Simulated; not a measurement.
# Sc5Ru5, PBE: a self-consistent calculation at fixed positions

Program: an electronic-structure code (development build), plane waves with its own PAW datasets. The cell is a slab in vacuum. It was generated, and needn't be a real material.

## Input

Lengths are in Å, energies in eV and positions fractional. Keys for the starting density, mixing and convergence are left out.

```yaml
crystal:
  lattice:
    - [4.691883, 0.0, 0.0]
    - [-0.014052, -3.328031, 0.0]
    - [0.0, 0.0, 22.168616]
  atoms:
    - { symbol: Sc, position: [0.751089, 0.499232, 0.052993] }
    - { symbol: Sc, position: [0.221751, 0.468828, 0.156942] }
    - { symbol: Sc, position: [0.684607, 0.450392, 0.25981] }
    - { symbol: Sc, position: [0.16872, 0.389749, 0.365574] }
    - { symbol: Sc, position: [0.6474, 0.380912, 0.470569] }
    - { symbol: Ru, position: [0.249653, 0.992497, 0.053843] }
    - { symbol: Ru, position: [0.699371, 0.964999, 0.161011] }
    - { symbol: Ru, position: [0.184919, 0.907932, 0.260793] }
    - { symbol: Ru, position: [0.684354, 0.886329, 0.365791] }
    - { symbol: Ru, position: [0.153062, 0.88947, 0.469425] }
kpoints:
  mp_grid: { grid: [4, 5, 1], shift: [0.0, 0.0, 0.0] }
magnetization:
  spin_polarized: false
scf:
  occupations: { method: cold, width: 0.0127 }
  lower_state_search: "off"
hamiltonian:
  pseudopotentials: { kind: paw }
  xc: pbe
basis:
  ecutwfc: 420
```

## Result

- Free energy: -40072.9564 eV per cell, -4007.2956 eV per atom (its zero depends on the PAW datasets)
- Energy extrapolated to zero smearing: -40072.9562 eV per cell
- Valence electrons: 135
- k-points at the start of the run: 11
- Spin: not polarised

Electrons near each atom are the smooth valence density's integral over a sphere (radii in Å: Sc 1.40, Ru 1.40). The spheres may overlap, only waves up to 11 Å⁻¹ are summed, and the values aren't ionic charges.

| Atom | Electrons |
|---|---|
| Sc 1 | 9.52 |
| Sc 2 | 9.71 |
| Sc 3 | 9.72 |
| Sc 4 | 9.67 |
| Sc 5 | 9.54 |
| Ru 6 | 14.95 |
| Ru 7 | 15.04 |
| Ru 8 | 15.03 |
| Ru 9 | 15.01 |
| Ru 10 | 14.94 |

Long-wave Fourier components of the smooth valence density, as its integral over the cell times exp(-iG·r), in electrons:

| h k l | d, Å | Re | Im |
|---|---|---|---|
| 0 0 1 | 22.169 | -6.11 | -82.9 |
| 0 0 2 | 11.084 | 4.68 | -0.96 |
| 0 0 3 | 7.389 | -7.00 | -27.3 |
| 0 0 4 | 5.542 | 6.48 | -0.32 |
| 1 0 0 | 4.692 | 0.61 | -4.22 |
| 1 0 1 | 4.590 | -2.58 | -0.48 |
| 1 0 -1 | 4.590 | -3.39 | -1.90 |
| 0 0 5 | 4.434 | -5.27 | -19.2 |
| 1 0 2 | 4.321 | 0.02 | -3.24 |
| 1 0 -2 | 4.321 | 3.46 | -7.82 |
| 1 0 3 | 3.961 | 0.50 | 0.56 |
| 1 0 -3 | 3.961 | -0.07 | -1.46 |
| 0 0 6 | 3.695 | 6.54 | -5.15 |
| 1 0 4 | 3.581 | 0.15 | -12.6 |

This state isn't known to be the ground state.
